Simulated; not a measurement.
# PbVO3, r2SCANh: a self-consistent calculation at fixed positions

Program: an electronic-structure code (development build), plane waves with its own PAW datasets. The cell matches entry 4004041 of the Crystallography Open Database, at 0.990 times its volume per atom.

## Input

Lengths are in Å, energies in eV and positions fractional. Keys for the starting density, mixing and convergence are left out.

```yaml
crystal:
  lattice:
    - [3.79053091, 0.0, 0.0]
    - [0.0, 3.79053091, 0.0]
    - [0.0, 0.0, 4.63429078]
  atoms:
    - { symbol: Pb, position: [0.0, 0.0, 0.0], spin: 0.0 }
    - { symbol: V, position: [0.5, 0.5, 0.5677], spin: 2.0 }
    - { symbol: O, position: [0.5, 0.5, 0.2087], spin: 0.0 }
    - { symbol: O, position: [0.5, 0.0, 0.6919], spin: 0.0 }
    - { symbol: O, position: [0.0, 0.5, 0.6919], spin: 0.0 }
kpoints:
  mp_grid: { grid: [2, 2, 2], shift: [0, 0, 0] }
magnetization:
  spin_polarized: true
scf:
  occupations: { method: gaussian, width: 0.051 }
hamiltonian:
  pseudopotentials: { kind: paw }
  xc: r2scanh
basis:
  ecutwfc: 500
```

## Result

The hybrid ran on the mesh above. Its free energy and density were then corrected to a 5×5×4 mesh, by adding the change that an r2SCAN run showed between the two meshes.

- Free energy: -16544.1680 eV per cell, -3308.8336 eV per atom (its zero depends on the PAW datasets)
- Valence electrons: 45
- k-points at the start of the run: 6
- Spin: collinear
- Total spin moment of the cell: about 1.0 μB

Electrons near each atom are the smooth valence density's integral over a sphere (radii in Å: Pb 1.40, V 1.40, O 0.95). The spheres may overlap, only waves up to 11 Å⁻¹ are summed, and the values aren't ionic charges. The spin moments are the program's own, from other spheres that don't overlap.

| Atom | Electrons | Spin moment, μB |
|---|---|---|
| Pb 1 | 11.92 | 0.00 |
| V 2 | 13.39 | 0.74 |
| O 3 | 5.73 | -0.09 |
| O 4 | 5.76 | 0.01 |
| O 5 | 5.76 | 0.01 |

Long-wave Fourier components of the smooth valence density, as its integral over the cell times exp(-iG·r), in electrons:

| h k l | d, Å | Re | Im |
|---|---|---|---|
| 0 0 1 | 4.634 | -1.61 | 9.06 |
| 0 1 0 | 3.791 | -5.25 | 0.00 |
| 1 0 0 | 3.791 | -5.25 | 0.00 |
| 0 1 1 | 2.934 | 13.5 | 0.93 |
| 0 1 -1 | 2.934 | 13.5 | -0.93 |
| 1 0 1 | 2.934 | 13.5 | 0.93 |
| 1 0 -1 | 2.934 | 13.5 | -0.93 |
| 1 1 0 | 2.680 | 9.87 | 0.00 |
| 1 -1 0 | 2.680 | 9.87 | 0.00 |
| 1 1 1 | 2.320 | 2.96 | -7.72 |
| 1 1 -1 | 2.320 | 2.96 | 7.72 |
| 1 -1 1 | 2.320 | 2.96 | -7.72 |
| 1 -1 -1 | 2.320 | 2.96 | 7.72 |
| 0 0 2 | 2.317 | 1.24 | -11.8 |

This state isn't known to be the ground state. A hybrid can settle in a wrong state on a partly filled d or f shell, so these values are doubtful.
